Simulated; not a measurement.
# B3Lu3Mg3, PBE: a self-consistent calculation at fixed positions

Program: an electronic-structure code (development build), plane waves with its own PAW datasets. The cell is a known structure type with other elements put in, then strained and with its atoms displaced. It was generated, and needn't be a real material.

## Input

Lengths are in Å, energies in eV and positions fractional. Keys for the starting density, mixing and convergence are left out.

```yaml
crystal:
  lattice:
    - [3.393465, 5.867698, -0.013639]
    - [-3.412095, 5.878453, -0.018892]
    - [0.002814, -0.010061, 3.631466]
  atoms:
    - { symbol: B, position: [0.997707, 0.009654, 0.490068] }
    - { symbol: Lu, position: [0.599646, 0.407492, 0.983572] }
    - { symbol: Lu, position: [0.403959, 0.995544, 0.00109] }
    - { symbol: Lu, position: [0.991665, 0.609833, 0.992778] }
    - { symbol: Mg, position: [0.25068, 0.75058, 0.52832] }
    - { symbol: Mg, position: [0.747078, 0.003704, 0.525751] }
    - { symbol: Mg, position: [0.998737, 0.268546, 0.469733] }
    - { symbol: B, position: [0.316769, 0.353868, 0.504441] }
    - { symbol: B, position: [0.665501, 0.675753, 0.455113] }
kpoints:
  mp_grid: { grid: [3, 3, 5], shift: [0.0, 0.0, 0.5] }
magnetization:
  spin_polarized: false
scf:
  occupations: { method: fermi_dirac, width: 0.0206 }
  lower_state_search: "off"
hamiltonian:
  pseudopotentials: { kind: paw }
  xc: pbe
basis:
  ecutwfc: 420
```

## Result

- Free energy: -50429.2396 eV per cell, -5603.2488 eV per atom (its zero depends on the PAW datasets)
- Energy extrapolated to zero smearing: -50429.2372 eV per cell
- Valence electrons: 114
- k-points at the start of the run: 23
- Spin: not polarised

Electrons near each atom are the smooth valence density's integral over a sphere (radii in Å: B 1.15, Lu 1.40, Mg 1.40). The spheres may overlap, only waves up to 11 Å⁻¹ are summed, and the values aren't ionic charges.

| Atom | Electrons |
|---|---|
| B 1 | 3.18 |
| Lu 2 | 22.93 |
| Lu 3 | 22.94 |
| Lu 4 | 22.98 |
| Mg 5 | 9.78 |
| Mg 6 | 9.79 |
| Mg 7 | 9.76 |
| B 8 | 2.53 |
| B 9 | 2.59 |

Long-wave Fourier components of the smooth valence density, as its integral over the cell times exp(-iG·r), in electrons:

| h k l | d, Å | Re | Im |
|---|---|---|---|
| 0 1 0 | 5.897 | -5.70 | 2.54 |
| 1 0 0 | 5.880 | -5.10 | 1.56 |
| 1 1 0 | 5.873 | -5.60 | -0.94 |
| 0 0 1 | 3.631 | 28.3 | 3.23 |
| 1 -1 0 | 3.403 | -25.9 | -24.0 |
| 1 2 0 | 3.398 | -27.6 | -22.5 |
| 2 1 0 | 3.389 | -26.6 | 23.8 |
| 0 1 -1 | 3.098 | -15.3 | 3.02 |
| 1 1 -1 | 3.096 | -13.9 | -3.57 |
| 1 0 -1 | 3.092 | -17.7 | 3.07 |
| 1 0 1 | 3.088 | -18.9 | -0.64 |
| 0 1 1 | 3.086 | -18.6 | 1.32 |
| 1 1 1 | 3.081 | -20.7 | 2.05 |
| 0 2 0 | 2.948 | 20.4 | 1.23 |

This state isn't known to be the ground state.
